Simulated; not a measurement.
# Au4P8Ba2, PBE: a self-consistent calculation at fixed positions

Program: an electronic-structure code (development build), plane waves with its own PAW datasets. The cell is a crystal's, with a point defect. It was generated, and needn't be a real material.

## Input

Lengths are in Å, energies in eV and positions fractional. Keys for the starting density, mixing and convergence are left out.

```yaml
crystal:
  lattice:
    - [-3.28256, 4.393882, -0.001866]
    - [3.311711, 0.016828, 10.870589]
    - [3.284345, 4.395194, 0.014995]
  atoms:
    - { symbol: Au, position: [0.281663, 0.576021, 0.980174] }
    - { symbol: Au, position: [0.953236, 0.928178, 0.288755] }
    - { symbol: P, position: [0.713577, 0.417154, 0.051088] }
    - { symbol: Au, position: [0.052427, 0.073153, 0.7303] }
    - { symbol: Ba, position: [0.122828, 0.254791, 0.143457] }
    - { symbol: Ba, position: [0.87735, 0.749155, 0.845539] }
    - { symbol: Au, position: [0.122342, 0.58826, 0.377169] }
    - { symbol: P, position: [0.497359, 0.593059, 0.508896] }
    - { symbol: P, position: [0.505208, 0.912359, 0.468896] }
    - { symbol: P, position: [0.382099, 0.90584, 0.154527] }
    - { symbol: P, position: [0.855005, 0.400048, 0.59804] }
    - { symbol: P, position: [0.506463, 0.410156, 0.486567] }
    - { symbol: P, position: [0.484003, 0.083577, 0.546947] }
    - { symbol: P, position: [0.581828, 0.095454, 0.896975] }
kpoints:
  mp_grid: { grid: [4, 2, 4], shift: [0.5, 0.0, 0.0] }
magnetization:
  spin_polarized: true
scf:
  occupations: { method: gaussian, width: 0.1847 }
hamiltonian:
  pseudopotentials: { kind: paw }
  xc: pbe
total_charge: 1
basis:
  ecutwfc: 420
```

## Result

- Free energy: -70553.2698 eV per cell, -5039.5193 eV per atom (its zero depends on the PAW datasets)
- Energy extrapolated to zero smearing: -70553.2211 eV per cell
- Valence electrons: 135
- k-points at the start of the run: 16
- Spin: collinear, with every site's spin moment under 0.01 μB

Electrons near each atom are the smooth valence density's integral over a sphere (radii in Å: Au 1.40, P 1.39, Ba 1.40). The spheres may overlap, only waves up to 11 Å⁻¹ are summed, and the values aren't ionic charges.

| Atom | Electrons |
|---|---|
| Au 1 | 18.27 |
| Au 2 | 17.99 |
| P 3 | 4.34 |
| Au 4 | 17.93 |
| Ba 5 | 7.32 |
| Ba 6 | 7.31 |
| Au 7 | 18.42 |
| P 8 | 4.71 |
| P 9 | 5.13 |
| P 10 | 4.95 |
| P 11 | 4.66 |
| P 12 | 4.81 |
| P 13 | 5.04 |
| P 14 | 4.64 |

Long-wave Fourier components of the smooth valence density, as its integral over the cell times exp(-iG·r), in electrons:

| h k l | d, Å | Re | Im |
|---|---|---|---|
| 0 1 0 | 10.862 | 0.83 | 13.0 |
| 0 2 0 | 5.431 | 34.9 | -20.9 |
| 0 1 1 | 5.121 | 5.75 | 6.55 |
| 1 -1 0 | 5.115 | 9.16 | 13.0 |
| 1 0 0 | 5.109 | 29.5 | -21.7 |
| 0 0 1 | 5.107 | -2.08 | -8.12 |
| 1 0 1 | 4.394 | -10.2 | -12.9 |
| 0 2 1 | 4.269 | 11.3 | -8.12 |
| 1 -2 0 | 4.260 | 35.4 | -5.86 |
| 1 1 0 | 4.251 | 18.7 | 19.5 |
| 0 1 -1 | 4.245 | -18.0 | -7.05 |
| 1 1 1 | 4.078 | 22.7 | 3.19 |
| 1 -1 1 | 4.069 | 4.98 | 18.8 |
| 0 3 0 | 3.621 | 5.49 | 22.0 |

This state isn't known to be the ground state.
